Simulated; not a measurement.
# Ge2Ba2Sc2, PBEsol with spin-orbit coupling: a self-consistent calculation at fixed positions

Program: an electronic-structure code (development build), plane waves with its own PAW datasets. The cell is a known structure type with other elements put in, at an estimated volume. It was generated, and needn't be a real material.

## Input

Lengths are in Å, energies in eV and positions fractional. Keys for the starting density, mixing and convergence are left out.

```yaml
crystal:
  lattice:
    - [4.633402, 0.0, 0.0]
    - [-2.316701, 4.012649, 0.0]
    - [0.0, 0.0, 10.037132]
  atoms:
    - { symbol: Ge, position: [0.3333, 0.6667, 0.25] }
    - { symbol: Ge, position: [0.6666, 0.3333, 0.75] }
    - { symbol: Ba, position: [0.0, 0.0, 0.0] }
    - { symbol: Ba, position: [0.0, 0.0, 0.5] }
    - { symbol: Sc, position: [0.3333, 0.6667, 0.75] }
    - { symbol: Sc, position: [0.6666, 0.3333, 0.25] }
kpoints:
  mp_grid: { grid: [5, 5, 2], shift: [0.0, 0.0, 0.5] }
magnetization:
  noncollinear: true
  spin_orbit: true
scf:
  occupations: { method: cold, width: 0.0251 }
hamiltonian:
  pseudopotentials: { kind: paw_fr }
  xc: pbesol
basis:
  ecutwfc: 420
```

## Result

- Free energy: -24466.7702 eV per cell, -4077.7950 eV per atom (its zero depends on the PAW datasets)
- Energy extrapolated to zero smearing: -24466.7683 eV per cell
- Valence electrons: 70
- k-points at the start of the run: 9
- Spin: spinor wavefunctions, with every site's spin moment under 0.01 μB

Electrons near each atom are the smooth valence density's integral over a sphere (radii in Å: Ge 1.40, Ba 1.40, Sc 1.40). The spheres may overlap, only waves up to 11 Å⁻¹ are summed, and the values aren't ionic charges.

| Atom | Electrons |
|---|---|
| Ge 1 | 13.00 |
| Ge 2 | 13.00 |
| Ba 3 | 7.37 |
| Ba 4 | 7.37 |
| Sc 5 | 9.56 |
| Sc 6 | 9.56 |

Long-wave Fourier components of the smooth valence density, as its integral over the cell times exp(-iG·r), in electrons:

| h k l | d, Å | Re | Im |
|---|---|---|---|
| 0 0 2 | 5.019 | -28.8 | 0.00 |
| 0 1 0 | 4.013 | -8.49 | 0.00 |
| 1 0 0 | 4.013 | -8.51 | -0.01 |
| 1 -1 0 | 4.013 | -8.51 | -0.01 |
| 0 1 1 | 3.726 | 6.20 | 0.00 |
| 0 1 -1 | 3.726 | -6.20 | 0.00 |
| 1 0 1 | 3.726 | -6.20 | 0.00 |
| 1 0 -1 | 3.726 | 6.20 | 0.00 |
| 1 -1 1 | 3.726 | 6.20 | 0.00 |
| 1 -1 -1 | 3.726 | -6.20 | 0.00 |
| 0 1 2 | 3.134 | 23.8 | 0.00 |
| 0 1 -2 | 3.134 | 23.8 | 0.00 |
| 1 0 2 | 3.134 | 23.8 | 0.01 |
| 1 0 -2 | 3.134 | 23.8 | 0.01 |

A later search on this cell and these settings reached a state 7.1 meV per atom lower, so the state above isn't the ground state.
